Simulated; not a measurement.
# I2O2Br2, PBE: a self-consistent calculation at fixed positions

Program: an electronic-structure code (development build), plane waves with its own PAW datasets. The cell is strained, with displaced atoms. It was generated, and needn't be a real material.

## Input

Lengths are in Å, energies in eV and positions fractional. Keys for the starting density, mixing and convergence are left out.

```yaml
crystal:
  lattice:
    - [4.058856, -0.013597, -0.009941]
    - [-0.012126, 3.607532, -0.004532]
    - [-0.021235, -0.010855, 8.673697]
  atoms:
    - { symbol: I, position: [0.999571, 0.48996, 0.10847] }
    - { symbol: I, position: [0.489727, 0.000789, 0.894811] }
    - { symbol: O, position: [0.999837, 0.977125, 0.969821] }
    - { symbol: O, position: [0.513597, 0.498903, 0.014481] }
    - { symbol: Br, position: [0.005402, 0.007883, 0.332339] }
    - { symbol: Br, position: [0.495032, 0.498981, 0.664893] }
kpoints:
  mp_grid: { grid: [5, 5, 2], shift: [0.5, 0.5, 0.5] }
magnetization:
  spin_polarized: false
scf:
  occupations: { method: fermi_dirac, width: 0.1272 }
  lower_state_search: "off"
hamiltonian:
  pseudopotentials: { kind: paw }
  xc: pbe
basis:
  ecutwfc: 420
```

## Result

- Free energy: -21715.8149 eV per cell, -3619.3025 eV per atom (its zero depends on the PAW datasets)
- Energy extrapolated to zero smearing: -21715.7420 eV per cell
- Valence electrons: 60
- k-points at the start of the run: 25
- Spin: not polarised

Electrons near each atom are the smooth valence density's integral over a sphere (radii in Å: I 1.40, O 0.95, Br 1.40). The spheres may overlap, only waves up to 11 Å⁻¹ are summed, and the values aren't ionic charges.

| Atom | Electrons |
|---|---|
| I 1 | 15.28 |
| I 2 | 15.36 |
| O 3 | 5.74 |
| O 4 | 5.77 |
| Br 5 | 6.11 |
| Br 6 | 6.12 |

Long-wave Fourier components of the smooth valence density, as its integral over the cell times exp(-iG·r), in electrons:

| h k l | d, Å | Re | Im |
|---|---|---|---|
| 0 0 1 | 8.674 | 29.5 | 0.26 |
| 0 0 2 | 4.337 | 11.0 | 0.70 |
| 1 0 0 | 4.059 | 0.03 | -0.60 |
| 1 0 -1 | 3.683 | -0.61 | 19.7 |
| 1 0 1 | 3.669 | 0.42 | -19.7 |
| 0 1 0 | 3.607 | -0.08 | -0.34 |
| 0 1 -1 | 3.334 | 0.74 | -8.74 |
| 0 1 1 | 3.328 | -0.56 | 9.02 |
| 1 0 -2 | 2.971 | -1.41 | 12.3 |
| 1 0 2 | 2.956 | 0.02 | -11.7 |
| 0 0 3 | 2.891 | 4.83 | 1.51 |
| 0 1 -2 | 2.777 | 0.70 | -24.3 |
| 0 1 2 | 2.770 | -0.62 | 25.1 |
| 1 -1 0 | 2.705 | -5.58 | -0.94 |

This state isn't known to be the ground state.
